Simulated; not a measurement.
# Cu4Na4O8, r2SCAN: a self-consistent calculation at fixed positions

Program: an electronic-structure code (development build), plane waves with its own PAW datasets. The cell is a known structure type with other elements put in, at an estimated volume. It was generated, and needn't be a real material.

## Input

Lengths are in Å, energies in eV and positions fractional. Keys for the starting density, mixing and convergence are left out.

```yaml
crystal:
  lattice:
    - [5.65843334, 0.0, 0.0]
    - [0.0, 7.11893127, 0.0]
    - [0.0, 0.0, 5.36413861]
  atoms:
    - { symbol: Cu, position: [0.062, 0.13, 0.0] }
    - { symbol: Cu, position: [0.938, 0.87, 0.5] }
    - { symbol: Cu, position: [0.438, 0.63, 0.5] }
    - { symbol: Cu, position: [0.562, 0.37, 0.0] }
    - { symbol: Na, position: [0.416, 0.151, 0.489] }
    - { symbol: Na, position: [0.584, 0.849, 0.989] }
    - { symbol: Na, position: [0.084, 0.651, 0.989] }
    - { symbol: Na, position: [0.916, 0.349, 0.489] }
    - { symbol: O, position: [0.043, 0.084, 0.339] }
    - { symbol: O, position: [0.957, 0.916, 0.839] }
    - { symbol: O, position: [0.457, 0.584, 0.839] }
    - { symbol: O, position: [0.543, 0.416, 0.339] }
    - { symbol: O, position: [0.38, 0.153, 0.927] }
    - { symbol: O, position: [0.62, 0.847, 0.427] }
    - { symbol: O, position: [0.12, 0.653, 0.427] }
    - { symbol: O, position: [0.88, 0.347, 0.927] }
kpoints:
  mp_grid: { grid: [3, 3, 4], shift: [0.5, 0.0, 0.5] }
magnetization:
  spin_polarized: false
scf:
  occupations: { method: fermi_dirac }
  lower_state_search: "off"
hamiltonian:
  pseudopotentials: { kind: paw }
  xc: r2scan
basis:
  ecutwfc: 500
```

## Result

- Free energy: -37020.7938 eV per cell, -2313.7996 eV per atom (its zero depends on the PAW datasets)
- Energy extrapolated to zero smearing: -37020.6012 eV per cell
- Valence electrons: 160
- k-points at the start of the run: 8
- Spin: not polarised

Electrons near each atom are the smooth valence density's integral over a sphere (radii in Å: Cu 1.40, Na 1.40, O 0.95). The spheres may overlap, only waves up to 11 Å⁻¹ are summed, and the values aren't ionic charges.

| Atom | Electrons |
|---|---|
| Cu 1 | 19.50 |
| Cu 2 | 19.50 |
| Cu 3 | 19.50 |
| Cu 4 | 19.50 |
| Na 5 | 8.41 |
| Na 6 | 8.41 |
| Na 7 | 8.41 |
| Na 8 | 8.41 |
| O 9 | 5.65 |
| O 10 | 5.65 |
| O 11 | 5.65 |
| O 12 | 5.65 |
| O 13 | 5.61 |
| O 14 | 5.61 |
| O 15 | 5.61 |
| O 16 | 5.61 |

Long-wave Fourier components of the smooth valence density, as the integral over the cell of the density times exp(-iG·r), in electrons:

| h k l | d, Å | Re | Im |
|---|---|---|---|
| 1 1 0 | 4.430 | 35.1 | 0.00 |
| 1 -1 0 | 4.430 | 35.1 | 0.00 |
| 0 1 1 | 4.284 | -3.09 | -32.9 |
| 0 1 -1 | 4.284 | 3.09 | -32.9 |
| 0 2 0 | 3.559 | -9.95 | 0.00 |
| 1 1 1 | 3.416 | -1.04 | -11.9 |
| 1 1 -1 | 3.416 | 1.04 | -11.9 |
| 1 -1 1 | 3.416 | -1.04 | -11.9 |
| 1 -1 -1 | 3.416 | 1.04 | -11.9 |
| 1 2 0 | 3.013 | -50.5 | 0.00 |
| 1 -2 0 | 3.013 | 50.5 | 0.00 |
| 2 0 0 | 2.829 | 68.6 | 0.00 |
| 0 0 2 | 2.682 | 82.4 | 31.8 |
| 2 1 0 | 2.629 | -0.48 | 0.00 |

This state isn't known to be the ground state.
